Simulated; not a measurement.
# OH2, r2SCAN0: a self-consistent calculation at fixed positions

Program: an electronic-structure code (development build), plane waves with its own PAW datasets. The system is an isolated atom, molecule or cluster in a periodic box.

## Input

Lengths are in Å, energies in eV and positions fractional. Keys for the starting density, mixing and convergence are left out.

```yaml
crystal:
  lattice:
    - [9.589555, 0.0, 0.0]
    - [0.0, 9.284698, 0.0]
    - [0.0, 0.0, 10.189872]
  atoms:
    - { symbol: O, position: [0.543578791, 0.52859249, 0.478227076] }
    - { symbol: H, position: [0.53023866, 0.47140751, 0.570467962] }
    - { symbol: H, position: [0.456421209, 0.512119141, 0.429532038] }
kpoints:
  mp_grid: { grid: [1, 1, 1], shift: [0, 0, 0] }
magnetization:
  spin_polarized: false
scf:
  occupations: { method: fermi_dirac }
hamiltonian:
  pseudopotentials: { kind: paw }
  xc: r2scan0
basis:
  ecutwfc: 500
```

## Result

- Free energy: -599.6336 eV per cell, -199.8779 eV per atom (its zero depends on the PAW datasets)
- Valence electrons: 8
- k-points at the start of the run: 1
- Spin: not polarised

Electrons near each atom are the smooth valence density's integral over a sphere (radii in Å: O 0.95, H 0.66). The spheres may overlap, only waves up to 11 Å⁻¹ are summed, and the values aren't ionic charges.

| Atom | Electrons |
|---|---|
| O 1 | 5.87 |
| H 2 | 0.79 |
| H 3 | 1.01 |

Long-wave Fourier components of the smooth valence density, as its integral over the cell times exp(-iG·r), in electrons:

| h k l | d, Å | Re | Im |
|---|---|---|---|
| 0 0 1 | 10.190 | -7.56 | -0.87 |
| 1 0 0 | 9.590 | -7.42 | 1.67 |
| 0 1 0 | 9.285 | -7.54 | 1.07 |
| 1 0 1 | 6.983 | 7.15 | -0.81 |
| 1 0 -1 | 6.983 | 6.88 | -2.40 |
| 0 1 1 | 6.863 | 7.32 | -0.20 |
| 0 1 -1 | 6.863 | 6.94 | -1.85 |
| 1 1 0 | 6.670 | 6.75 | -2.56 |
| 1 -1 0 | 6.670 | 7.25 | -0.59 |
| 1 1 1 | 5.581 | -6.68 | 1.74 |
| 1 1 -1 | 5.581 | -6.08 | 3.19 |
| 1 -1 1 | 5.581 | -6.82 | -0.24 |
| 1 -1 -1 | 5.581 | -6.92 | 1.35 |
| 0 0 2 | 5.095 | 6.40 | 1.56 |

This state isn't known to be the ground state.
